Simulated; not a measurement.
# ZnWO6Sr2, revPBE: a self-consistent calculation at fixed positions

Program: an electronic-structure code (development build), plane waves with its own PAW datasets. The cell is strained, with displaced atoms. It was generated, and needn't be a real material.

## Input

Lengths are in Å, energies in eV and positions fractional. Keys for the starting density, mixing and convergence are left out.

```yaml
crystal:
  lattice:
    - [0.045978, 3.906068, 3.952246]
    - [3.896385, 0.064349, 3.933875]
    - [3.917001, 3.908313, 0.043733]
  atoms:
    - { symbol: Zn, position: [0.505906, 0.502568, 0.507525] }
    - { symbol: W, position: [0.007576, 0.004303, 0.999823] }
    - { symbol: O, position: [0.718087, 0.264707, 0.28124] }
    - { symbol: O, position: [0.266297, 0.73034, 0.263126] }
    - { symbol: O, position: [0.284826, 0.714915, 0.723475] }
    - { symbol: O, position: [0.706168, 0.270691, 0.72107] }
    - { symbol: O, position: [0.29213, 0.261065, 0.738138] }
    - { symbol: O, position: [0.712097, 0.734074, 0.27622] }
    - { symbol: Sr, position: [0.269359, 0.222486, 0.256747] }
    - { symbol: Sr, position: [0.760536, 0.73698, 0.731242] }
kpoints:
  mp_grid: { grid: [4, 4, 4], shift: [0.5, 0.5, 0.5] }
magnetization:
  spin_polarized: false
scf:
  occupations: { method: fermi_dirac }
  lower_state_search: "off"
hamiltonian:
  pseudopotentials: { kind: paw }
  xc: revpbe
basis:
  ecutwfc: 420
```

## Result

- Free energy: -24226.2179 eV per cell, -2422.6218 eV per atom (its zero depends on the PAW datasets)
- Energy extrapolated to zero smearing: -24226.1790 eV per cell
- Valence electrons: 82
- k-points at the start of the run: 32
- Spin: not polarised

Electrons near each atom are the smooth valence density's integral over a sphere (radii in Å: Zn 1.40, W 1.40, O 0.95, Sr 1.40). The spheres may overlap, only waves up to 11 Å⁻¹ are summed, and the values aren't ionic charges.

| Atom | Electrons |
|---|---|
| Zn 1 | 15.47 |
| W 2 | 12.26 |
| O 3 | 5.71 |
| O 4 | 5.71 |
| O 5 | 5.79 |
| O 6 | 5.82 |
| O 7 | 5.72 |
| O 8 | 5.76 |
| Sr 9 | 8.09 |
| Sr 10 | 8.07 |

Long-wave Fourier components of the smooth valence density, as its integral over the cell times exp(-iG·r), in electrons:

| h k l | d, Å | Re | Im |
|---|---|---|---|
| 1 1 1 | 4.555 | -4.75 | 0.19 |
| 0 0 1 | 4.487 | -5.60 | 0.47 |
| 1 0 0 | 4.483 | -7.20 | -0.14 |
| 0 1 0 | 4.455 | -3.23 | -0.13 |
| 1 1 0 | 3.921 | 17.1 | -0.19 |
| 0 1 1 | 3.883 | 17.3 | -3.14 |
| 1 0 1 | 3.874 | 17.1 | -2.68 |
| 2 1 1 | 2.778 | 15.9 | -3.15 |
| 1 2 1 | 2.768 | 14.7 | 0.53 |
| 1 1 2 | 2.766 | 15.0 | -3.19 |
| 1 0 -1 | 2.750 | 15.3 | -1.33 |
| 0 1 -1 | 2.734 | 14.5 | 1.39 |
| 1 -1 0 | 2.720 | 14.7 | -2.46 |
| 2 2 1 | 2.378 | -0.75 | -0.31 |

This state isn't known to be the ground state.
